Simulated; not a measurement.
# Ba2BiYO6, r2SCAN: a self-consistent calculation at fixed positions

Program: an electronic-structure code (development build), plane waves with its own PAW datasets. The cell is strained, with displaced atoms. It was generated, and needn't be a real material.

## Input

Lengths are in Å, energies in eV and positions fractional. Keys for the starting density, mixing and convergence are left out.

```yaml
crystal:
  lattice:
    - [0.027728, 4.28268, 4.207435]
    - [4.138681, 0.093467, 4.141696]
    - [4.253562, 4.331823, -0.021415]
  atoms:
    - { symbol: Ba, position: [0.244289, 0.246522, 0.266247] }
    - { symbol: Ba, position: [0.770436, 0.733823, 0.744654] }
    - { symbol: Bi, position: [0.00033, 0.002142, 0.001798] }
    - { symbol: "Y", position: [0.50581, 0.508914, 0.478978] }
    - { symbol: O, position: [0.746138, 0.246016, 0.239676] }
    - { symbol: O, position: [0.233208, 0.768711, 0.230012] }
    - { symbol: O, position: [0.227953, 0.769347, 0.756074] }
    - { symbol: O, position: [0.757577, 0.250286, 0.747524] }
    - { symbol: O, position: [0.246991, 0.237475, 0.75774] }
    - { symbol: O, position: [0.750222, 0.768098, 0.248024] }
kpoints:
  mp_grid: { grid: [4, 4, 4], shift: [0.0, 0.0, 0.0] }
magnetization:
  spin_polarized: false
scf:
  occupations: { method: fermi_dirac }
  lower_state_search: "off"
hamiltonian:
  pseudopotentials: { kind: paw }
  xc: r2scan
basis:
  ecutwfc: 500
```

## Result

- Free energy: -31621.5645 eV per cell, -3162.1565 eV per atom (its zero depends on the PAW datasets)
- Energy extrapolated to zero smearing: -31621.5645 eV per cell
- Valence electrons: 82
- k-points at the start of the run: 36
- Spin: not polarised

Electrons near each atom are the smooth valence density's integral over a sphere (radii in Å: Ba 1.40, Bi 1.40, Y 1.40, O 0.95). The spheres may overlap, only waves up to 11 Å⁻¹ are summed, and the values aren't ionic charges.

| Atom | Electrons |
|---|---|
| Ba 1 | 7.36 |
| Ba 2 | 7.36 |
| Bi 3 | 13.58 |
| Y 4 | 9.29 |
| O 5 | 5.80 |
| O 6 | 5.80 |
| O 7 | 5.76 |
| O 8 | 5.72 |
| O 9 | 5.76 |
| O 10 | 5.79 |

Long-wave Fourier components of the smooth valence density, as the integral over the cell of the density times exp(-iG·r), in electrons:

| h k l | d, Å | Re | Im |
|---|---|---|---|
| 0 0 1 | 4.931 | 4.00 | -1.02 |
| 1 1 1 | 4.896 | 6.00 | -0.53 |
| 1 0 0 | 4.856 | 5.88 | 0.29 |
| 0 1 0 | 4.754 | 5.25 | 0.13 |
| 1 0 1 | 4.258 | 17.2 | 1.31 |
| 1 1 0 | 4.184 | 17.1 | -0.87 |
| 0 1 1 | 4.180 | 17.1 | 0.10 |
| 1 1 2 | 3.035 | 11.0 | -1.72 |
| 2 1 1 | 3.001 | 10.8 | 0.06 |
| 1 0 -1 | 2.989 | 10.5 | -2.15 |
| 0 1 -1 | 2.968 | 10.5 | 0.24 |
| 1 -1 0 | 2.934 | 10.4 | -2.23 |
| 1 2 1 | 2.926 | 10.4 | 0.12 |
| 2 1 2 | 2.587 | 1.47 | -1.02 |

This state isn't known to be the ground state.
